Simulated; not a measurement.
# Gd3Mg9, r2SCAN: a self-consistent calculation at fixed positions

Program: an electronic-structure code (development build), plane waves with its own PAW datasets. The cell is a slab in vacuum. It was generated, and needn't be a real material.

## Input

Lengths are in Å, energies in eV and positions fractional. Keys for the starting density, mixing and convergence are left out.

```yaml
crystal:
  lattice:
    - [5.092663, 0.0, 0.0]
    - [2.597934, 4.401148, 0.0]
    - [0.0, 0.0, 24.371234]
  atoms:
    - { symbol: Gd, position: [0.231758, 0.179164, 0.104764] }
    - { symbol: Gd, position: [0.54898, 0.503366, 0.272697] }
    - { symbol: Gd, position: [0.874075, 0.817376, 0.441326] }
    - { symbol: Mg, position: [0.54313, 0.53925, 0.018509] }
    - { symbol: Mg, position: [0.867151, 0.856071, 0.187516] }
    - { symbol: Mg, position: [0.213267, 0.174568, 0.352408] }
    - { symbol: Mg, position: [0.541241, 0.52586, 0.146877] }
    - { symbol: Mg, position: [0.887186, 0.84241, 0.316603] }
    - { symbol: Mg, position: [0.222771, 0.135835, 0.480958] }
    - { symbol: Mg, position: [0.864351, 0.872519, 0.06008] }
    - { symbol: Mg, position: [0.204991, 0.194914, 0.228059] }
    - { symbol: Mg, position: [0.567128, 0.489317, 0.398004] }
kpoints:
  mp_grid: { grid: [4, 4, 1], shift: [0.5, 0.5, 0.0] }
magnetization:
  spin_polarized: false
scf:
  occupations: { method: fermi_dirac }
  lower_state_search: standard
hamiltonian:
  pseudopotentials: { kind: paw }
  xc: r2scan
basis:
  ecutwfc: 500
```

## Result

- Free energy: -45350.1803 eV per cell, -3779.1817 eV per atom (its zero depends on the PAW datasets)
- Energy extrapolated to zero smearing: -45349.9515 eV per cell
- Valence electrons: 144
- k-points at the start of the run: 8
- Spin: not polarised

Electrons near each atom are the smooth valence density's integral over a sphere (radii in Å: Gd 1.40, Mg 1.40). The spheres may overlap, only waves up to 11 Å⁻¹ are summed, and the values aren't ionic charges.

| Atom | Electrons |
|---|---|
| Gd 1 | 15.91 |
| Gd 2 | 15.93 |
| Gd 3 | 15.91 |
| Mg 4 | 8.75 |
| Mg 5 | 8.95 |
| Mg 6 | 8.95 |
| Mg 7 | 8.99 |
| Mg 8 | 9.00 |
| Mg 9 | 8.87 |
| Mg 10 | 8.93 |
| Mg 11 | 9.01 |
| Mg 12 | 8.96 |

Long-wave Fourier components of the smooth valence density, as its integral over the cell times exp(-iG·r), in electrons:

| h k l | d, Å | Re | Im |
|---|---|---|---|
| 0 0 1 | 24.371 | -2.62 | -90.8 |
| 0 0 2 | 12.186 | 1.12 | 0.16 |
| 0 0 3 | 8.124 | -3.22 | -30.3 |
| 0 0 4 | 6.093 | 1.29 | 0.22 |
| 0 0 5 | 4.874 | -7.83 | -21.5 |
| 1 1 0 | 4.430 | -2.43 | -1.30 |
| 0 1 0 | 4.401 | 0.87 | 1.11 |
| 1 0 0 | 4.386 | -2.49 | 1.56 |
| 1 1 1 | 4.359 | 5.22 | -4.76 |
| 1 1 -1 | 4.359 | 6.97 | -3.57 |
| 0 1 1 | 4.331 | -7.96 | -0.48 |
| 0 1 -1 | 4.331 | -4.78 | -5.94 |
| 1 0 1 | 4.316 | -8.87 | 1.62 |
| 1 0 -1 | 4.316 | -10.6 | -5.06 |

This state isn't known to be the ground state.
